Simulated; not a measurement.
# K2Sb2Al2Se7, PBE: a self-consistent calculation at fixed positions

Program: an electronic-structure code (development build), plane waves with its own PAW datasets. The cell is a known structure type with other elements put in, at an estimated volume. It was generated, and needn't be a real material.

## Input

Lengths are in Å, energies in eV and positions fractional. Keys for the starting density, mixing and convergence are left out.

```yaml
crystal:
  lattice:
    - [6.478556, 0.0, 0.0]
    - [-3.239278, 5.610596, 0.0]
    - [0.0, 0.0, 9.253437]
  atoms:
    - { symbol: K, position: [0.33333, 0.66667, 0.58969] }
    - { symbol: K, position: [0.66667, 0.33333, 0.41031] }
    - { symbol: Sb, position: [0.33333, 0.66667, 0.15516] }
    - { symbol: Sb, position: [0.66667, 0.33333, 0.84484] }
    - { symbol: Al, position: [0.0, 0.0, 0.21158] }
    - { symbol: Al, position: [0.0, 0.0, 0.78842] }
    - { symbol: Se, position: [0.16874, 0.83126, 0.2895] }
    - { symbol: Se, position: [0.16874, 0.33748, 0.2895] }
    - { symbol: Se, position: [0.66252, 0.83126, 0.2895] }
    - { symbol: Se, position: [0.83126, 0.16874, 0.7105] }
    - { symbol: Se, position: [0.33748, 0.16874, 0.7105] }
    - { symbol: Se, position: [0.83126, 0.66252, 0.7105] }
    - { symbol: Se, position: [0.0, 0.0, 0.0] }
kpoints:
  mp_grid: { grid: [3, 3, 2], shift: [0.0, 0.0, 0.0] }
magnetization:
  spin_polarized: false
scf:
  occupations: { method: fermi_dirac }
  lower_state_search: "off"
hamiltonian:
  pseudopotentials: { kind: paw }
  xc: pbe
basis:
  ecutwfc: 420
```

## Result

- Free energy: -55395.7377 eV per cell, -4261.2106 eV per atom (its zero depends on the PAW datasets)
- Energy extrapolated to zero smearing: -55395.7372 eV per cell
- Valence electrons: 166
- k-points at the start of the run: 6
- Spin: not polarised

Electrons near each atom are the smooth valence density's integral over a sphere (radii in Å: K 1.40, Sb 1.40, Al 1.40, Se 1.40). The spheres may overlap, only waves up to 11 Å⁻¹ are summed, and the values aren't ionic charges.

| Atom | Electrons |
|---|---|
| K 1 | 7.82 |
| K 2 | 7.82 |
| Sb 3 | 13.74 |
| Sb 4 | 13.74 |
| Al 5 | 4.40 |
| Al 6 | 4.40 |
| Se 7 | 15.65 |
| Se 8 | 15.65 |
| Se 9 | 15.65 |
| Se 10 | 15.65 |
| Se 11 | 15.65 |
| Se 12 | 15.65 |
| Se 13 | 15.68 |

Long-wave Fourier components of the smooth valence density, as its integral over the cell times exp(-iG·r), in electrons:

| h k l | d, Å | Re | Im |
|---|---|---|---|
| 0 0 1 | 9.253 | -4.28 | 0.00 |
| 1 0 0 | 5.611 | 11.2 | 0.00 |
| 1 -1 0 | 5.611 | 11.2 | 0.00 |
| 0 1 0 | 5.611 | 11.2 | 0.00 |
| 1 0 1 | 4.798 | -23.4 | 0.00 |
| 1 0 -1 | 4.798 | 44.7 | 0.00 |
| 1 -1 1 | 4.798 | 44.7 | 0.00 |
| 1 -1 -1 | 4.798 | -23.4 | 0.00 |
| 0 1 1 | 4.798 | 44.7 | 0.00 |
| 0 1 -1 | 4.798 | -23.4 | 0.00 |
| 0 0 2 | 4.627 | -62.6 | 0.00 |
| 0 1 2 | 3.570 | 16.8 | 0.00 |
| 0 1 -2 | 3.570 | -12.9 | 0.00 |
| 1 0 2 | 3.570 | -12.9 | 0.00 |

This state isn't known to be the ground state.
